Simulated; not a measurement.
# Pd, r2SCAN: a self-consistent calculation at fixed positions

Program: an electronic-structure code (development build), plane waves with its own PAW datasets. The system is an isolated atom, molecule or cluster in a periodic box.

## Input

Lengths are in Å, energies in eV and positions fractional. Keys for the starting density, mixing and convergence are left out.

```yaml
crystal:
  lattice:
    - [8.701449, 0.0, 0.0]
    - [0.0, 9.978437, 0.0]
    - [0.0, 0.0, 8.843961]
  atoms:
    - { symbol: Pd, position: [0.921633, 0.186351, 0.816602] }
kpoints:
  mp_grid: { grid: [1, 1, 1], shift: [0.0, 0.0, 0.0] }
magnetization:
  spin_polarized: false
scf:
  occupations: { method: fermi_dirac }
  lower_state_search: "off"
hamiltonian:
  pseudopotentials: { kind: paw }
  xc: r2scan
basis:
  ecutwfc: 500
```

## Result

- Free energy: -6981.6558 eV per cell, -6981.6558 eV per atom (its zero depends on the PAW datasets)
- Energy extrapolated to zero smearing: -6981.6438 eV per cell
- Valence electrons: 18
- k-points at the start of the run: 1
- Spin: not polarised

Electrons near each atom are the smooth valence density's integral over a sphere (radii in Å: Pd 1.40). The spheres may overlap, only waves up to 11 Å⁻¹ are summed, and the values aren't ionic charges.

| Atom | Electrons |
|---|---|
| Pd 1 | 17.04 |

Long-wave Fourier components of the smooth valence density, as its integral over the cell times exp(-iG·r), in electrons:

| h k l | d, Å | Re | Im |
|---|---|---|---|
| 0 1 0 | 9.978 | 6.72 | -15.9 |
| 0 0 1 | 8.844 | 6.93 | 15.6 |
| 1 0 0 | 8.701 | 15.0 | 8.05 |
| 0 1 1 | 6.619 | 16.4 | -0.30 |
| 0 1 -1 | 6.619 | -11.2 | -12.0 |
| 1 1 0 | 6.558 | 12.7 | -10.3 |
| 1 -1 0 | 6.558 | -1.51 | 16.3 |
| 1 0 1 | 6.203 | -1.20 | 16.1 |
| 1 0 -1 | 6.203 | 12.8 | -9.92 |
| 1 1 1 | 5.268 | 13.9 | 7.10 |
| 1 1 -1 | 5.268 | -4.00 | -15.0 |
| 1 -1 1 | 5.268 | -14.7 | 4.98 |
| 1 -1 -1 | 5.268 | 13.6 | 7.61 |
| 0 2 0 | 4.989 | -10.7 | -11.0 |

This state isn't known to be the ground state.
